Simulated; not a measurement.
# NaCd4As3Sn2Au2Mg2, a composed functional: a self-consistent calculation at fixed positions

Program: an electronic-structure code (development build), plane waves with its own PAW datasets. The cell is a stack of two films. It was generated, and needn't be a real material.

## Input

Lengths are in Å, energies in eV and positions fractional. Keys for the starting density, mixing and convergence are left out.

```yaml
crystal:
  lattice:
    - [4.529857, -0.133047, 0.007478]
    - [2.380147, -3.826467, -0.079675]
    - [0.031993, 0.412079, 19.308266]
  atoms:
    - { symbol: Na, position: [0.763764, 0.412403, 0.394889] }
    - { symbol: Cd, position: [0.350188, 0.167681, 0.265151] }
    - { symbol: Cd, position: [0.087662, 0.755891, 0.52232] }
    - { symbol: Cd, position: [0.676352, 0.467675, 0.051905] }
    - { symbol: Cd, position: [0.066433, 0.751741, 0.173014] }
    - { symbol: As, position: [0.397627, 0.10581, 0.488906] }
    - { symbol: As, position: [0.059342, 0.811111, 0.302082] }
    - { symbol: As, position: [0.368756, 0.105912, 0.11045] }
    - { symbol: Sn, position: [0.709351, 0.743802, 0.751499] }
    - { symbol: Sn, position: [0.965203, 0.106296, 0.941784] }
    - { symbol: Au, position: [0.70659, 0.687026, 0.601042] }
    - { symbol: Au, position: [0.005909, 0.053828, 0.799542] }
    - { symbol: Mg, position: [0.004491, 0.095505, 0.644314] }
    - { symbol: Mg, position: [0.36894, 0.357626, 0.854279] }
kpoints:
  mp_grid: { grid: [5, 5, 1], shift: [0.0, 0.5, 0.5] }
magnetization:
  spin_polarized: false
scf:
  occupations: { method: fermi_dirac }
  lower_state_search: "off"
hamiltonian:
  pseudopotentials: { kind: paw }
  xc: { exchange: { rpbe: 0.59, pbe: 0.41 }, correlation: pbe }
basis:
  ecutwfc: 420
```

## Result

- Free energy: -91329.0817 eV per cell, -6523.5058 eV per atom (its zero depends on the PAW datasets)
- Energy extrapolated to zero smearing: -91329.0178 eV per cell
- Valence electrons: 220
- k-points at the start of the run: 13
- Spin: not polarised

Electrons near each atom are the smooth valence density's integral over a sphere (radii in Å: Na 1.40, Cd 1.40, As 1.40, Sn 1.40, Au 1.40, Mg 1.40). The spheres may overlap, only waves up to 11 Å⁻¹ are summed, and the values aren't ionic charges.

| Atom | Electrons |
|---|---|
| Na 1 | 8.26 |
| Cd 2 | 18.82 |
| Cd 3 | 19.03 |
| Cd 4 | 18.82 |
| Cd 5 | 18.81 |
| As 6 | 14.07 |
| As 7 | 14.19 |
| As 8 | 14.06 |
| Sn 9 | 12.32 |
| Sn 10 | 12.28 |
| Au 11 | 18.02 |
| Au 12 | 18.06 |
| Mg 13 | 9.09 |
| Mg 14 | 9.00 |

Long-wave Fourier components of the smooth valence density, as its integral over the cell times exp(-iG·r), in electrons:

| h k l | d, Å | Re | Im |
|---|---|---|---|
| 0 0 1 | 19.294 | -5.15 | -7.49 |
| 0 0 2 | 9.647 | -5.91 | -21.7 |
| 0 0 3 | 6.431 | -27.5 | 9.06 |
| 0 0 4 | 4.824 | 14.8 | -38.7 |
| 1 1 0 | 3.981 | 4.06 | -0.97 |
| 1 1 -1 | 3.914 | -4.29 | -18.4 |
| 1 1 1 | 3.885 | 42.5 | 1.95 |
| 0 0 5 | 3.859 | -9.44 | -2.42 |
| 1 0 0 | 3.775 | 25.1 | -6.85 |
| 0 1 0 | 3.752 | 26.0 | 8.27 |
| 1 0 1 | 3.724 | -35.1 | 12.5 |
| 0 1 -1 | 3.714 | -3.00 | -29.6 |
| 1 1 -2 | 3.705 | 16.3 | -32.2 |
| 1 0 -1 | 3.687 | 25.3 | -6.30 |

This state isn't known to be the ground state.
